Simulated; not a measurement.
# F6CoSn, r2SCAN: a self-consistent calculation at fixed positions

Program: an electronic-structure code (development build), plane waves with its own PAW datasets. The cell is strained, with displaced atoms. It was generated, and needn't be a real material.

## Input

Lengths are in Å, energies in eV and positions fractional. Keys for the starting density, mixing and convergence are left out.

```yaml
crystal:
  lattice:
    - [5.309545, -0.013493, 0.065407]
    - [-2.666458, 4.625075, -0.029653]
    - [0.066084, -3.075743, 4.685918]
  atoms:
    - { symbol: F, position: [0.397953, 0.210406, 0.25524] }
    - { symbol: F, position: [0.039927, 0.456212, 0.270534] }
    - { symbol: F, position: [0.791595, 0.844606, 0.259898] }
    - { symbol: F, position: [0.586616, 0.765848, 0.765712] }
    - { symbol: F, position: [0.978462, 0.555147, 0.741645] }
    - { symbol: F, position: [0.178907, 0.144396, 0.729991] }
    - { symbol: Co, position: [0.497387, 0.977341, 0.48009] }
    - { symbol: Sn, position: [0.018265, 0.034611, 0.035365] }
kpoints:
  mp_grid: { grid: [4, 5, 4], shift: [0.5, 0.5, 0.5] }
magnetization:
  spin_polarized: true
scf:
  occupations: { method: methfessel_paxton, width: 0.2149 }
hamiltonian:
  pseudopotentials: { kind: paw }
  xc: r2scan
basis:
  ecutwfc: 500
```

## Result

- Free energy: -16028.9992 eV per cell, -2003.6249 eV per atom (its zero depends on the PAW datasets)
- Energy extrapolated to zero smearing: -16028.9992 eV per cell
- Valence electrons: 73
- k-points at the start of the run: 40
- Spin: collinear
- Total spin moment of the cell: about 3.0 μB

Electrons near each atom are the smooth valence density's integral over a sphere (radii in Å: F 0.96, Co 1.39, Sn 1.40). The spheres may overlap, only waves up to 11 Å⁻¹ are summed, and the values aren't ionic charges. The spin moments are the program's own, from other spheres that don't overlap.

| Atom | Electrons | Spin moment, μB |
|---|---|---|
| F 1 | 6.76 | 0.02 |
| F 2 | 6.75 | 0.02 |
| F 3 | 6.73 | 0.03 |
| F 4 | 6.68 | 0.02 |
| F 5 | 6.67 | 0.02 |
| F 6 | 6.68 | 0.02 |
| Co 7 | 15.39 | 2.70 |
| Sn 8 | 12.66 | 0.00 |

Long-wave Fourier components of the smooth valence density, as the integral over the cell of the density times exp(-iG·r), in electrons:

| h k l | d, Å | Re | Im |
|---|---|---|---|
| 0 0 1 | 4.687 | -6.01 | -3.94 |
| 1 0 0 | 4.394 | 2.27 | -2.18 |
| 0 1 -1 | 4.386 | 2.51 | 1.57 |
| 1 -1 0 | 4.356 | 2.30 | 3.61 |
| 1 -1 1 | 3.894 | 21.0 | -0.32 |
| 0 1 0 | 3.862 | 20.2 | 0.77 |
| 1 0 -1 | 3.806 | 18.6 | -0.51 |
| 1 0 1 | 2.822 | 19.3 | 0.76 |
| 0 1 -2 | 2.795 | 22.9 | 0.71 |
| 1 -1 -1 | 2.768 | 20.3 | -0.34 |
| 1 -2 1 | 2.669 | 6.42 | -1.61 |
| 1 1 -1 | 2.657 | 5.55 | -2.72 |
| 2 -1 0 | 2.654 | 3.08 | -0.80 |
| 1 -1 2 | 2.424 | -11.3 | -4.79 |

This state isn't known to be the ground state.
